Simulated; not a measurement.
# F4Ni2, PBE +U: a self-consistent calculation at fixed positions

Program: an electronic-structure code (development build), plane waves with its own PAW datasets. The cell matches entry 2100984 of the Crystallography Open Database, at 1.036 times its volume per atom.

## Input

Lengths are in Å, energies in eV and positions fractional. Keys for the starting density, mixing and convergence are left out.

```yaml
crystal:
  lattice:
    - [4.70409073, 0.0, 0.0]
    - [0.0, 4.70409073, 0.0]
    - [0.0, 0.0, 3.11967099]
  atoms:
    - { symbol: F, position: [0.30369, 0.30369, 0.0] }
    - { symbol: F, position: [0.19631, 0.80369, 0.5] }
    - { symbol: F, position: [0.69631, 0.69631, 0.0] }
    - { symbol: F, position: [0.80369, 0.19631, 0.5] }
    - { symbol: Ni, position: [0.0, 0.0, 0.0], spin: 2.0 }
    - { symbol: Ni, position: [0.5, 0.5, 0.5], spin: -2.0 }
kpoints:
  mp_grid: { grid: [4, 4, 6], shift: [0.5, 0.5, 0.5] }
magnetization:
  spin_polarized: true
scf:
  occupations: { method: fermi_dirac }
hamiltonian:
  pseudopotentials: { kind: paw }
  xc: pbe
  hubbard:
    projectors: all-electron-ortho-atomic
    sites: [{ species: Ni, l: d, u_eff: 6.76 }]
basis:
  ecutwfc: 420
```

## Result

- Free energy: -14910.4962 eV per cell, -2485.0827 eV per atom (its zero depends on the PAW datasets)
- Energy extrapolated to zero smearing: -14910.4962 eV per cell
- Valence electrons: 64
- k-points at the start of the run: 18
- Spin: collinear
- Total spin moment of the cell: about 0.0 μB

Electrons near each atom are the smooth valence density's integral over a sphere (radii in Å: F 0.96, Ni 1.38). The spheres may overlap, only waves up to 11 Å⁻¹ are summed, and the values aren't ionic charges. The spin moments are the program's own, from other spheres that don't overlap.

| Atom | Electrons | Spin moment, μB |
|---|---|---|
| F 1 | 6.75 | -0.02 |
| F 2 | 6.75 | 0.02 |
| F 3 | 6.75 | -0.02 |
| F 4 | 6.75 | 0.02 |
| Ni 5 | 17.46 | 1.76 |
| Ni 6 | 17.46 | -1.76 |

Long-wave Fourier components of the smooth valence density, as its integral over the cell times exp(-iG·r), in electrons:

| h k l | d, Å | Re | Im |
|---|---|---|---|
| 1 1 0 | 3.326 | 30.4 | 0.00 |
| 1 -1 0 | 3.326 | 30.4 | 0.00 |
| 0 1 1 | 2.600 | 18.3 | 0.00 |
| 0 1 -1 | 2.600 | 18.3 | 0.00 |
| 1 0 1 | 2.600 | 18.3 | 0.00 |
| 1 0 -1 | 2.600 | 18.3 | 0.00 |
| 0 2 0 | 2.352 | 9.03 | 0.00 |
| 2 0 0 | 2.352 | 9.03 | 0.00 |
| 1 1 1 | 2.276 | -16.1 | 0.00 |
| 1 1 -1 | 2.276 | -16.1 | 0.00 |
| 1 -1 1 | 2.276 | 16.1 | 0.00 |
| 1 -1 -1 | 2.276 | 16.1 | 0.00 |
| 1 2 0 | 2.104 | 9.92 | 0.00 |
| 1 -2 0 | 2.104 | -9.92 | 0.00 |

This state isn't known to be the ground state.
